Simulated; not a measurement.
# YBa2Cu4O8, PBE +U: a self-consistent calculation at fixed positions

Program: an electronic-structure code (development build), plane waves with its own PAW datasets. The cell matches entry 1000031 of the Crystallography Open Database, at 1.004 times its volume per atom.

## Input

Lengths are in Å, energies in eV and positions fractional. Keys for the starting density, mixing and convergence are left out.

```yaml
crystal:
  lattice:
    - [-3.84480903, 0.0, 0.0]
    - [0.0, -1.93772288, 13.63179135]
    - [0.0, 1.93772288, 13.63179135]
  atoms:
    - { symbol: "Y", position: [0.5, 0.5, 0.5] }
    - { symbol: Ba, position: [0.5, 0.63502, 0.63502] }
    - { symbol: Ba, position: [0.5, 0.36498, 0.36498] }
    - { symbol: Cu, position: [0.0, 0.21296, 0.21296], spin: 1.0 }
    - { symbol: Cu, position: [0.0, 0.78704, 0.78704], spin: 1.0 }
    - { symbol: Cu, position: [0.0, 0.06138, 0.06138], spin: -1.0 }
    - { symbol: Cu, position: [0.0, 0.93862, 0.93862], spin: -1.0 }
    - { symbol: O, position: [0.0, 0.14562, 0.14562] }
    - { symbol: O, position: [0.0, 0.85438, 0.85438] }
    - { symbol: O, position: [0.5, 0.05253, 0.05253] }
    - { symbol: O, position: [0.5, 0.94747, 0.94747] }
    - { symbol: O, position: [0.0, 0.55214, 0.55214] }
    - { symbol: O, position: [0.0, 0.44786, 0.44786] }
    - { symbol: O, position: [0.0, 0.71822, 0.71822] }
    - { symbol: O, position: [0.0, 0.28178, 0.28178] }
kpoints:
  mp_grid: { grid: [5, 5, 5], shift: [0.0, 0.5, 0.5] }
magnetization:
  spin_polarized: true
scf:
  occupations: { method: fermi_dirac, width: 0.0641 }
hamiltonian:
  pseudopotentials: { kind: paw }
  xc: pbe
  hubbard:
    projectors: all-electron-ortho-atomic
    sites: [{ species: Cu, l: d, u_eff: 4.45 }]
basis:
  ecutwfc: 420
```

## Result

- Free energy: -46788.9681 eV per cell, -3119.2645 eV per atom (its zero depends on the PAW datasets)
- Energy extrapolated to zero smearing: -46788.9511 eV per cell
- Valence electrons: 155
- k-points at the start of the run: 27
- Spin: collinear
- Total spin moment of the cell: about 0.4 μB

Electrons near each atom are the smooth valence density's integral over a sphere (radii in Å: Y 1.40, Ba 1.40, Cu 1.40, O 0.95). The spheres may overlap, only waves up to 11 Å⁻¹ are summed, and the values aren't ionic charges. The spin moments are the program's own, from other spheres that don't overlap.

| Atom | Electrons | Spin moment, μB |
|---|---|---|
| Y 1 | 8.94 | 0.00 |
| Ba 2 | 7.38 | 0.00 |
| Ba 3 | 7.38 | 0.00 |
| Cu 4 | 19.41 | 0.14 |
| Cu 5 | 19.41 | 0.14 |
| Cu 6 | 19.18 | 0.01 |
| Cu 7 | 19.18 | 0.01 |
| O 8 | 5.64 | 0.01 |
| O 9 | 5.64 | 0.01 |
| O 10 | 5.68 | 0.00 |
| O 11 | 5.68 | 0.00 |
| O 12 | 5.67 | 0.00 |
| O 13 | 5.67 | 0.00 |
| O 14 | 5.63 | 0.02 |
| O 15 | 5.63 | 0.02 |

Long-wave Fourier components of the smooth valence density, as its integral over the cell times exp(-iG·r), in electrons:

| h k l | d, Å | Re | Im |
|---|---|---|---|
| 0 1 1 | 13.632 | 6.34 | 0.00 |
| 0 2 2 | 6.816 | 20.0 | 0.00 |
| 0 3 3 | 4.544 | -21.0 | 0.00 |
| 1 0 0 | 3.845 | 67.1 | 0.00 |
| 0 0 1 | 3.837 | 27.6 | 0.00 |
| 0 1 0 | 3.837 | 27.6 | 0.00 |
| 1 1 1 | 3.700 | -22.5 | 0.00 |
| 1 -1 -1 | 3.700 | -22.5 | 0.00 |
| 0 1 2 | 3.565 | -9.85 | 0.00 |
| 0 2 1 | 3.565 | -9.85 | 0.00 |
| 0 4 4 | 3.408 | -37.8 | 0.00 |
| 1 2 2 | 3.349 | 19.3 | 0.00 |
| 1 -2 -2 | 3.349 | 19.3 | 0.00 |
| 0 2 3 | 3.159 | 5.42 | 0.00 |

This state isn't known to be the ground state.
